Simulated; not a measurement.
# LuNaSe2, B3LYP5: a self-consistent calculation at fixed positions

Program: an electronic-structure code (development build), plane waves with its own PAW datasets. The cell is a known structure type with other elements put in, at an estimated volume. It was generated, and needn't be a real material.

## Input

Lengths are in Å, energies in eV and positions fractional. Keys for the starting density, mixing and convergence are left out.

```yaml
crystal:
  lattice:
    - [3.994959, 0.0, 0.0]
    - [-1.99748, 3.459738, 0.0]
    - [0.0, -2.306488, 6.793628]
  atoms:
    - { symbol: Lu, position: [0.5, 0.0, 0.5] }
    - { symbol: Na, position: [0.0, 0.0, 0.0] }
    - { symbol: Se, position: [0.24146, 0.48292, 0.72438] }
    - { symbol: Se, position: [0.75854, 0.51708, 0.27562] }
kpoints:
  mp_grid: { grid: [3, 4, 2], shift: [0, 0, 0] }
magnetization:
  spin_polarized: false
scf:
  occupations: { method: fermi_dirac }
hamiltonian:
  pseudopotentials: { kind: paw }
  xc: b3lyp5
basis:
  ecutwfc: 420
```

## Result

The hybrid ran on the mesh above. Its free energy and density were then corrected to a 5×6×3 mesh, by adding the change that a BLYP run showed between the two meshes.

- Free energy: -27183.4928 eV per cell, -6795.8732 eV per atom (its zero depends on the PAW datasets)
- Valence electrons: 66
- k-points at the start of the run: 14
- Spin: not polarised

Electrons near each atom are the smooth valence density's integral over a sphere (radii in Å: Lu 1.40, Na 1.40, Se 1.40). The spheres may overlap, only waves up to 11 Å⁻¹ are summed, and the values aren't ionic charges.

| Atom | Electrons |
|---|---|
| Lu 1 | 22.88 |
| Na 2 | 8.25 |
| Se 3 | 15.25 |
| Se 4 | 15.25 |

Long-wave Fourier components of the smooth valence density, as its integral over the cell times exp(-iG·r), in electrons:

| h k l | d, Å | Re | Im |
|---|---|---|---|
| 0 0 1 | 6.794 | -19.2 | 0.00 |
| 0 1 -1 | 3.411 | -10.1 | 0.00 |
| 1 -1 0 | 3.411 | -10.1 | 0.00 |
| 1 0 0 | 3.411 | -10.1 | 0.00 |
| 0 0 2 | 3.397 | 2.84 | 0.00 |
| 0 1 0 | 3.276 | 1.79 | 0.00 |
| 1 -1 1 | 3.276 | 1.79 | 0.00 |
| 1 0 -1 | 3.276 | 1.79 | 0.00 |
| 0 1 -2 | 2.862 | 44.0 | 0.00 |
| 1 -1 -1 | 2.862 | 44.0 | 0.00 |
| 1 0 1 | 2.862 | 44.0 | 0.00 |
| 0 1 1 | 2.638 | -4.21 | 0.00 |
| 1 -1 2 | 2.638 | -4.21 | 0.00 |
| 1 0 -2 | 2.638 | -4.21 | 0.00 |

This state isn't known to be the ground state.
